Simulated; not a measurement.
# BaAg2Se2, PBE: a self-consistent calculation at fixed positions

Program: an electronic-structure code (development build), plane waves with its own PAW datasets. The cell is a known structure type with other elements put in, then strained and with its atoms displaced. It was generated, and needn't be a real material.

## Input

Lengths are in Å, energies in eV and positions fractional. Keys for the starting density, mixing and convergence are left out.

```yaml
crystal:
  lattice:
    - [4.811634, 0.059874, -0.054858]
    - [-2.353965, 3.975303, 0.048794]
    - [-0.089979, 0.040465, 7.426047]
  atoms:
    - { symbol: Ba, position: [0.980613, 0.007344, 0.952629] }
    - { symbol: Ag, position: [0.293618, 0.602123, 0.563966] }
    - { symbol: Ag, position: [0.670027, 0.361359, 0.412561] }
    - { symbol: Se, position: [0.370535, 0.656633, 0.227966] }
    - { symbol: Se, position: [0.736887, 0.366274, 0.726544] }
kpoints:
  mp_grid: { grid: [4, 5, 3], shift: [0.0, 0.5, 0.0] }
magnetization:
  spin_polarized: false
scf:
  occupations: { method: fermi_dirac }
  lower_state_search: "off"
hamiltonian:
  pseudopotentials: { kind: paw }
  xc: pbe
basis:
  ecutwfc: 420
```

## Result

- Free energy: -32072.4979 eV per cell, -6414.4996 eV per atom (its zero depends on the PAW datasets)
- Energy extrapolated to zero smearing: -32072.4977 eV per cell
- Valence electrons: 80
- k-points at the start of the run: 31
- Spin: not polarised

Electrons near each atom are the smooth valence density's integral over a sphere (radii in Å: Ba 1.40, Ag 1.40, Se 1.40). The spheres may overlap, only waves up to 11 Å⁻¹ are summed, and the values aren't ionic charges.

| Atom | Electrons |
|---|---|
| Ba 1 | 7.38 |
| Ag 2 | 18.03 |
| Ag 3 | 18.08 |
| Se 4 | 15.01 |
| Se 5 | 15.20 |

Long-wave Fourier components of the smooth valence density, as its integral over the cell times exp(-iG·r), in electrons:

| h k l | d, Å | Re | Im |
|---|---|---|---|
| 0 0 1 | 7.424 | -23.7 | -0.02 |
| 1 0 0 | 4.170 | -16.0 | 2.87 |
| 1 -1 0 | 4.077 | -17.3 | 4.12 |
| 0 1 0 | 4.004 | -31.9 | -1.59 |
| 0 0 2 | 3.712 | -3.24 | -1.85 |
| 1 0 -1 | 3.659 | 22.0 | -11.3 |
| 1 -1 -1 | 3.613 | 5.99 | 6.38 |
| 1 0 1 | 3.613 | 3.55 | 10.2 |
| 0 1 1 | 3.541 | 32.5 | 4.19 |
| 1 -1 1 | 3.535 | 22.0 | -0.83 |
| 0 1 -1 | 3.508 | 12.4 | 3.66 |
| 1 0 -2 | 2.793 | 22.2 | -6.76 |
| 1 -1 -2 | 2.781 | -11.7 | -3.02 |
| 1 0 2 | 2.753 | -11.6 | -4.47 |

This state isn't known to be the ground state.
